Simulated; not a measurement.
# Cs2InNaF6, PBE with spin-orbit coupling: a self-consistent calculation at fixed positions

Program: an electronic-structure code (development build), plane waves with its own PAW datasets. The cell matches entry 1539079 of the Crystallography Open Database, at 0.974 times its volume per atom.

## Input

Lengths are in Å, energies in eV and positions fractional. Keys for the starting density, mixing and convergence are left out.

```yaml
crystal:
  lattice:
    - [0.0, 4.414135, 4.414135]
    - [4.414135, 0.0, 4.414135]
    - [4.414135, 4.414135, 0.0]
  atoms:
    - { symbol: Cs, position: [0.25, 0.25, 0.25] }
    - { symbol: Cs, position: [0.75, 0.75, 0.75] }
    - { symbol: In, position: [0.0, 0.0, 0.0] }
    - { symbol: Na, position: [0.5, 0.5, 0.5] }
    - { symbol: F, position: [0.771, 0.229, 0.229] }
    - { symbol: F, position: [0.229, 0.771, 0.229] }
    - { symbol: F, position: [0.229, 0.771, 0.771] }
    - { symbol: F, position: [0.771, 0.229, 0.771] }
    - { symbol: F, position: [0.229, 0.229, 0.771] }
    - { symbol: F, position: [0.771, 0.771, 0.229] }
kpoints:
  mp_grid: { grid: [4, 4, 4], shift: [0.0, 0.0, 0.0] }
magnetization:
  noncollinear: true
  spin_orbit: true
scf:
  occupations: { method: fermi_dirac }
hamiltonian:
  pseudopotentials: { kind: paw_fr }
  xc: pbe
basis:
  ecutwfc: 420
```

## Result

- Free energy: -23296.6857 eV per cell, -2329.6686 eV per atom (its zero depends on the PAW datasets)
- Energy extrapolated to zero smearing: -23296.6857 eV per cell
- Valence electrons: 82
- k-points at the start of the run: 8
- Spin: spinor wavefunctions, with every site's spin moment under 0.01 μB

Electrons near each atom are the smooth valence density's integral over a sphere (radii in Å: Cs 1.40, In 1.40, Na 1.40, F 0.96). The spheres may overlap, only waves up to 11 Å⁻¹ are summed, and the values aren't ionic charges.

| Atom | Electrons |
|---|---|
| Cs 1 | 6.71 |
| Cs 2 | 6.71 |
| In 3 | 12.05 |
| Na 4 | 8.29 |
| F 5 | 6.73 |
| F 6 | 6.73 |
| F 7 | 6.73 |
| F 8 | 6.73 |
| F 9 | 6.73 |
| F 10 | 6.73 |

Long-wave Fourier components of the smooth valence density, as its integral over the cell times exp(-iG·r), in electrons:

| h k l | d, Å | Re | Im |
|---|---|---|---|
| 0 0 1 | 5.097 | 7.59 | 0.00 |
| 0 1 0 | 5.097 | 7.59 | 0.00 |
| 1 0 0 | 5.097 | 7.59 | 0.00 |
| 1 1 1 | 5.097 | 7.59 | 0.00 |
| 0 1 1 | 4.414 | 19.8 | 0.00 |
| 1 0 1 | 4.414 | 19.8 | 0.00 |
| 1 1 0 | 4.414 | 19.8 | 0.00 |
| 0 1 -1 | 3.121 | 10.5 | 0.00 |
| 1 0 -1 | 3.121 | 10.5 | 0.00 |
| 1 1 2 | 3.121 | 10.5 | 0.00 |
| 1 2 1 | 3.121 | 10.5 | 0.00 |
| 1 -1 0 | 3.121 | 10.5 | 0.00 |
| 2 1 1 | 3.121 | 10.5 | 0.00 |
| 0 1 2 | 2.662 | -0.81 | 0.00 |

This state isn't known to be the ground state.
